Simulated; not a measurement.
# Ba2CoBrO2, PBE with spin-orbit coupling: a self-consistent calculation at fixed positions

Program: an electronic-structure code (development build), plane waves with its own PAW datasets. The cell is a known structure type with other elements put in, at an estimated volume. It was generated, and needn't be a real material.

## Input

Lengths are in Å, energies in eV and positions fractional. Keys for the starting density, mixing and convergence are left out.

```yaml
crystal:
  lattice:
    - [4.277086, 0.0, 0.0]
    - [-2.138543, 3.70407, 0.0]
    - [-2.138543, 1.23469, 9.796695]
  atoms:
    - { symbol: Ba, position: [0.7475, 0.2525, 0.2425] }
    - { symbol: Ba, position: [0.2525, 0.7475, 0.7575] }
    - { symbol: Co, position: [0.5, 0.5, 0.5], spin: 3, spin_axis: [0.15042, -0.86724, -0.47463] }
    - { symbol: Br, position: [0.0, 0.0, 0.0] }
    - { symbol: O, position: [0.439, 0.561, 0.317] }
    - { symbol: O, position: [0.561, 0.439, 0.683] }
kpoints:
  mp_grid: { grid: [5, 5, 2], shift: [0.5, 0.5, 0.5] }
magnetization:
  noncollinear: true
  spin_orbit: true
scf:
  occupations: { method: fermi_dirac, width: 0.1453 }
hamiltonian:
  pseudopotentials: { kind: paw_fr }
  xc: pbe
basis:
  ecutwfc: 420
```

## Result

- Free energy: -20960.4433 eV per cell, -3493.4072 eV per atom (its zero depends on the PAW datasets)
- Energy extrapolated to zero smearing: -20960.4114 eV per cell
- Valence electrons: 56
- k-points at the start of the run: 25
- Spin: spinor wavefunctions
- Total spin moment of the cell: about (0.3, -1.7, -0.9) μB

Electrons near each atom are the smooth valence density's integral over a sphere (radii in Å: Ba 1.40, Co 1.39, Br 1.40, O 0.95). The spheres may overlap, only waves up to 11 Å⁻¹ are summed, and the values aren't ionic charges. The spin moments are the program's own, under a smooth weight round each atom that overlaps its neighbours', so an atom can show some of a neighbour's spin and they needn't add up to the total.

| Atom | Electrons | Spin moment (x, y, z), μB |
|---|---|---|
| Ba 1 | 7.41 | 0.00, 0.00, 0.00 |
| Ba 2 | 7.41 | 0.00, 0.00, 0.00 |
| Co 3 | 17.08 | 0.27, -1.54, -0.84 |
| Br 4 | 6.15 | 0.00, 0.00, 0.00 |
| O 5 | 5.67 | 0.04, -0.23, -0.12 |
| O 6 | 5.67 | 0.04, -0.23, -0.12 |

Long-wave Fourier components of the smooth valence density, as its integral over the cell times exp(-iG·r), in electrons:

| h k l | d, Å | Re | Im |
|---|---|---|---|
| 0 0 1 | 9.797 | -14.0 | 0.00 |
| 0 0 2 | 4.898 | 0.10 | 0.00 |
| 0 1 0 | 3.675 | -19.3 | 0.00 |
| 1 0 0 | 3.675 | -19.3 | 0.00 |
| 1 -1 -1 | 3.675 | -19.3 | 0.00 |
| 0 1 1 | 3.592 | 15.4 | 0.00 |
| 1 0 -1 | 3.592 | 15.4 | 0.00 |
| 1 -1 0 | 3.592 | 15.4 | 0.00 |
| 0 1 -1 | 3.308 | 25.0 | 0.00 |
| 1 0 1 | 3.308 | 25.0 | 0.00 |
| 1 -1 -2 | 3.308 | 25.0 | 0.00 |
| 0 0 3 | 3.266 | -1.85 | 0.00 |
| 0 1 2 | 3.134 | -6.98 | 0.00 |
| 1 0 -2 | 3.134 | -6.98 | 0.00 |

This state isn't known to be the ground state.
